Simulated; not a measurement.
# Li4Zn2Sn2Se8, r2SCAN: a self-consistent calculation at fixed positions

Program: an electronic-structure code (development build), plane waves with its own PAW datasets. The cell matches entry 7035178 of the Crystallography Open Database, at 1.012 times its volume per atom.

## Input

Lengths are in Å, energies in eV and positions fractional. Keys for the starting density, mixing and convergence are left out.

```yaml
crystal:
  lattice:
    - [6.711777, 0.0, 0.0]
    - [0.0, 7.058671, 0.0]
    - [-0.007289, 0.0, 8.35699]
  atoms:
    - { symbol: Li, position: [0.375, 0.159, 0.358] }
    - { symbol: Li, position: [0.875, 0.841, 0.858] }
    - { symbol: Li, position: [0.371, 0.6693, 0.092] }
    - { symbol: Li, position: [0.871, 0.3307, 0.592] }
    - { symbol: Zn, position: [0.36664, 0.67509, 0.61002] }
    - { symbol: Zn, position: [0.86664, 0.32491, 0.11002] }
    - { symbol: Sn, position: [0.86643, 0.82667, 0.35889] }
    - { symbol: Sn, position: [0.36643, 0.17333, 0.85889] }
    - { symbol: Se, position: [0.48956, 0.8181, 0.36109] }
    - { symbol: Se, position: [0.98956, 0.1819, 0.86109] }
    - { symbol: Se, position: [0.48933, 0.343, 0.61073] }
    - { symbol: Se, position: [0.98933, 0.657, 0.11073] }
    - { symbol: Se, position: [0.48955, 0.83501, 0.8544] }
    - { symbol: Se, position: [0.98955, 0.16499, 0.3544] }
    - { symbol: Se, position: [0.997, 0.67102, 0.60871] }
    - { symbol: Se, position: [0.497, 0.32898, 0.10871] }
kpoints:
  mp_grid: { grid: [3, 3, 2], shift: [0.5, 0.5, 0.0] }
magnetization:
  spin_polarized: false
scf:
  occupations: { method: fermi_dirac, width: 0.1228 }
  lower_state_search: "off"
hamiltonian:
  pseudopotentials: { kind: paw }
  xc: r2scan
basis:
  ecutwfc: 500
```

## Result

- Free energy: -63389.2968 eV per cell, -3961.8310 eV per atom (its zero depends on the PAW datasets)
- Energy extrapolated to zero smearing: -63389.2967 eV per cell
- Valence electrons: 192
- k-points at the start of the run: 8
- Spin: not polarised

Electrons near each atom are the smooth valence density's integral over a sphere (radii in Å: Li 1.40, Zn 1.40, Sn 1.40, Se 1.40). The spheres may overlap, only waves up to 11 Å⁻¹ are summed, and the values aren't ionic charges.

| Atom | Electrons |
|---|---|
| Li 1 | 2.77 |
| Li 2 | 2.77 |
| Li 3 | 2.81 |
| Li 4 | 2.81 |
| Zn 5 | 11.28 |
| Zn 6 | 11.28 |
| Sn 7 | 12.31 |
| Sn 8 | 12.31 |
| Se 9 | 15.15 |
| Se 10 | 15.15 |
| Se 11 | 15.13 |
| Se 12 | 15.13 |
| Se 13 | 15.15 |
| Se 14 | 15.15 |
| Se 15 | 15.15 |
| Se 16 | 15.15 |

Long-wave Fourier components of the smooth valence density, as the integral over the cell of the density times exp(-iG·r), in electrons:

| h k l | d, Å | Re | Im |
|---|---|---|---|
| 0 1 0 | 7.059 | -1.39 | 0.00 |
| 0 1 1 | 5.393 | 2.66 | -23.8 |
| 0 1 -1 | 5.393 | -2.66 | -23.8 |
| 1 0 -1 | 5.235 | -17.9 | 18.7 |
| 1 0 1 | 5.231 | 20.4 | -15.3 |
| 1 1 0 | 4.864 | 0.51 | -0.86 |
| 1 -1 0 | 4.864 | -0.51 | 0.86 |
| 1 1 -1 | 4.205 | -9.19 | -6.41 |
| 1 -1 -1 | 4.205 | -9.19 | -6.41 |
| 1 1 1 | 4.203 | -8.19 | -9.25 |
| 1 -1 1 | 4.203 | -8.19 | -9.25 |
| 0 0 2 | 4.178 | -0.82 | 0.51 |
| 0 1 2 | 3.596 | -14.2 | 66.9 |
| 0 1 -2 | 3.596 | -14.2 | -66.9 |

This state isn't known to be the ground state.
